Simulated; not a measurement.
# PFCa2, HSE06: a self-consistent calculation at fixed positions

Program: an electronic-structure code (development build), plane waves with its own PAW datasets. The cell is a known structure type with other elements put in, at an estimated volume. It was generated, and needn't be a real material.

## Input

Lengths are in Å, energies in eV and positions fractional. Keys for the starting density, mixing and convergence are left out.

```yaml
crystal:
  lattice:
    - [1.924754, 3.333768, 0.0]
    - [-1.924754, 3.333768, 0.0]
    - [-1.924754, 1.111253, 6.504854]
  atoms:
    - { symbol: P, position: [0.5, 0.0, 0.5] }
    - { symbol: F, position: [0.0, 0.0, 0.0] }
    - { symbol: Ca, position: [0.2313, 0.5374, 0.6939] }
    - { symbol: Ca, position: [0.7687, 0.4626, 0.3061] }
kpoints:
  mp_grid: { grid: [3, 3, 2], shift: [0, 0, 0] }
magnetization:
  spin_polarized: false
scf:
  occupations: { method: cold, width: 0.0516 }
hamiltonian:
  pseudopotentials: { kind: paw }
  xc: hse06
basis:
  ecutwfc: 420
```

## Result

The hybrid ran on the mesh above. Its free energy and density were then corrected to a 6×6×3 mesh, by adding the change that a PBE run showed between the two meshes.

- Free energy: -5203.6082 eV per cell, -1300.9021 eV per atom (its zero depends on the PAW datasets)
- Valence electrons: 32
- k-points at the start of the run: 8
- Spin: not polarised

Electrons near each atom are the smooth valence density's integral over a sphere (radii in Å: P 1.39, F 0.96, Ca 1.40). The spheres may overlap, only waves up to 11 Å⁻¹ are summed, and the values aren't ionic charges.

| Atom | Electrons |
|---|---|
| P 1 | 5.01 |
| F 2 | 6.67 |
| Ca 3 | 8.66 |
| Ca 4 | 8.66 |

Long-wave Fourier components of the smooth valence density, as its integral over the cell times exp(-iG·r), in electrons:

| h k l | d, Å | Re | Im |
|---|---|---|---|
| 0 0 1 | 6.505 | -3.49 | 0.00 |
| 0 1 1 | 3.286 | 4.90 | 0.00 |
| 1 0 0 | 3.286 | 4.90 | 0.00 |
| 1 1 0 | 3.286 | 4.90 | 0.00 |
| 0 0 2 | 3.252 | -0.98 | 0.00 |
| 1 0 -1 | 3.155 | -3.48 | 0.00 |
| 0 1 0 | 3.155 | -3.48 | 0.00 |
| 1 1 1 | 3.155 | -3.48 | 0.00 |
| 0 1 2 | 2.752 | 16.2 | 0.00 |
| 1 0 1 | 2.752 | 16.2 | 0.00 |
| 1 1 -1 | 2.752 | 16.2 | 0.00 |
| 1 0 -2 | 2.535 | 9.22 | 0.00 |
| 0 1 -1 | 2.535 | 9.22 | 0.00 |
| 1 1 2 | 2.535 | 9.22 | 0.00 |

This state isn't known to be the ground state.
